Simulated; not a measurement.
# KMgGe2O6, PBE: a self-consistent calculation at fixed positions

Program: an electronic-structure code (development build), plane waves with its own PAW datasets. The cell is a known structure type with other elements put in, at an estimated volume. It was generated, and needn't be a real material.

## Input

Lengths are in Å, energies in eV and positions fractional. Keys for the starting density, mixing and convergence are left out.

```yaml
crystal:
  lattice:
    - [2.637036, 4.567472, 0.0]
    - [-2.637036, 4.567472, 0.0]
    - [0.0, -3.044981, 5.915123]
  atoms:
    - { symbol: K, position: [0.0, 0.0, 0.0] }
    - { symbol: Mg, position: [0.5, 0.5, 0.5] }
    - { symbol: Ge, position: [0.24328, 0.24328, 0.72984] }
    - { symbol: Ge, position: [0.75672, 0.75672, 0.27016] }
    - { symbol: O, position: [0.489, 0.9622, 0.7329] }
    - { symbol: O, position: [0.2817, 0.489, 0.7329] }
    - { symbol: O, position: [0.9622, 0.2817, 0.7329] }
    - { symbol: O, position: [0.511, 0.0378, 0.2671] }
    - { symbol: O, position: [0.7183, 0.511, 0.2671] }
    - { symbol: O, position: [0.0378, 0.7183, 0.2671] }
kpoints:
  mp_grid: { grid: [4, 4, 3], shift: [0.5, 0.5, 0.5] }
magnetization:
  spin_polarized: false
scf:
  occupations: { method: fermi_dirac }
  lower_state_search: "off"
hamiltonian:
  pseudopotentials: { kind: paw }
  xc: pbe
total_charge: -2
basis:
  ecutwfc: 420
```

## Result

- Free energy: -15423.7503 eV per cell, -1542.3750 eV per atom (its zero depends on the PAW datasets)
- Energy extrapolated to zero smearing: -15423.7258 eV per cell
- Valence electrons: 85
- k-points at the start of the run: 24
- Spin: not polarised

Electrons near each atom are the smooth valence density's integral over a sphere (radii in Å: K 1.40, Mg 1.40, Ge 1.40, O 0.95). The spheres may overlap, only waves up to 11 Å⁻¹ are summed, and the values aren't ionic charges.

| Atom | Electrons |
|---|---|
| K 1 | 7.96 |
| Mg 2 | 8.95 |
| Ge 3 | 19.66 |
| Ge 4 | 19.66 |
| O 5 | 6.23 |
| O 6 | 6.23 |
| O 7 | 6.23 |
| O 8 | 6.23 |
| O 9 | 6.23 |
| O 10 | 6.23 |

Long-wave Fourier components of the smooth valence density, as its integral over the cell times exp(-iG·r), in electrons:

| h k l | d, Å | Re | Im |
|---|---|---|---|
| 0 0 1 | 5.915 | -8.08 | 0.00 |
| 0 1 0 | 4.423 | -2.99 | 0.00 |
| 1 1 -1 | 4.423 | -2.99 | 0.00 |
| 1 0 0 | 4.423 | -2.99 | 0.00 |
| 1 1 0 | 4.061 | -15.8 | 0.00 |
| 0 1 -1 | 4.061 | -15.8 | 0.00 |
| 1 0 -1 | 4.061 | -15.8 | 0.00 |
| 0 1 1 | 3.182 | 39.8 | 0.00 |
| 1 0 1 | 3.182 | 39.8 | 0.00 |
| 1 1 -2 | 3.182 | 39.8 | 0.00 |
| 0 0 2 | 2.958 | -33.2 | 0.00 |
| 0 1 -2 | 2.803 | 5.21 | 0.00 |
| 1 1 1 | 2.803 | 5.21 | 0.00 |
| 1 0 -2 | 2.803 | 5.21 | 0.00 |

This state isn't known to be the ground state.
